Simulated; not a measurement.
# In3GeCa4Au4, PBE: a self-consistent calculation at fixed positions

Program: an electronic-structure code (development build), plane waves with its own PAW datasets. The cell is a crystal's, with a point defect. It was generated, and needn't be a real material.

## Input

Lengths are in Å, energies in eV and positions fractional. Keys for the starting density, mixing and convergence are left out.

```yaml
crystal:
  lattice:
    - [6.910701, 0.071417, -0.087113]
    - [0.044445, 4.418575, -0.007402]
    - [-0.099055, -0.013524, 8.184371]
  atoms:
    - { symbol: In, position: [0.177344, 0.235756, 0.062133] }
    - { symbol: Ge, position: [0.325927, 0.747219, 0.564603] }
    - { symbol: In, position: [0.654039, 0.239112, 0.433098] }
    - { symbol: In, position: [0.835256, 0.748937, 0.935696] }
    - { symbol: Ca, position: [0.027121, 0.251295, 0.692375] }
    - { symbol: Ca, position: [0.47682, 0.769974, 0.17985] }
    - { symbol: Ca, position: [0.520039, 0.250562, 0.818099] }
    - { symbol: Ca, position: [0.980173, 0.749545, 0.308536] }
    - { symbol: Au, position: [0.271738, 0.230379, 0.386327] }
    - { symbol: Au, position: [0.226126, 0.730121, 0.89842] }
    - { symbol: Au, position: [0.769922, 0.228222, 0.106717] }
    - { symbol: Au, position: [0.737973, 0.756811, 0.613574] }
kpoints:
  mp_grid: { grid: [3, 4, 3], shift: [0.5, 0.5, 0.5] }
magnetization:
  spin_polarized: false
scf:
  occupations: { method: fermi_dirac, width: 0.0204 }
  lower_state_search: "off"
hamiltonian:
  pseudopotentials: { kind: paw }
  xc: pbe
basis:
  ecutwfc: 420
```

## Result

- Free energy: -80959.4841 eV per cell, -6746.6237 eV per atom (its zero depends on the PAW datasets)
- Energy extrapolated to zero smearing: -80959.4799 eV per cell
- Valence electrons: 169
- k-points at the start of the run: 18
- Spin: not polarised

Electrons near each atom are the smooth valence density's integral over a sphere (radii in Å: In 1.40, Ge 1.40, Ca 1.40, Au 1.40). The spheres may overlap, only waves up to 11 Å⁻¹ are summed, and the values aren't ionic charges.

| Atom | Electrons |
|---|---|
| In 1 | 11.77 |
| Ge 2 | 12.89 |
| In 3 | 11.67 |
| In 4 | 11.75 |
| Ca 5 | 8.56 |
| Ca 6 | 8.59 |
| Ca 7 | 8.55 |
| Ca 8 | 8.55 |
| Au 9 | 18.04 |
| Au 10 | 18.07 |
| Au 11 | 18.05 |
| Au 12 | 17.99 |

Long-wave Fourier components of the smooth valence density, as its integral over the cell times exp(-iG·r), in electrons:

| h k l | d, Å | Re | Im |
|---|---|---|---|
| 0 0 1 | 8.182 | 1.50 | 0.09 |
| 1 0 0 | 6.908 | -0.43 | -2.75 |
| 1 0 -1 | 5.344 | 14.6 | -0.18 |
| 1 0 1 | 5.215 | 13.0 | 2.56 |
| 0 1 0 | 4.418 | 4.78 | 1.86 |
| 0 0 2 | 4.091 | 19.4 | -1.26 |
| 0 1 -1 | 3.892 | 24.8 | 2.95 |
| 0 1 1 | 3.883 | -26.7 | -6.08 |
| 1 1 0 | 3.757 | -0.24 | 4.31 |
| 1 -1 0 | 3.688 | -1.98 | 0.27 |
| 1 0 -2 | 3.559 | -27.9 | -2.63 |
| 1 0 2 | 3.483 | 24.4 | -2.53 |
| 2 0 0 | 3.454 | -45.1 | 1.97 |
| 1 1 -1 | 3.435 | 13.8 | 1.73 |

This state isn't known to be the ground state.
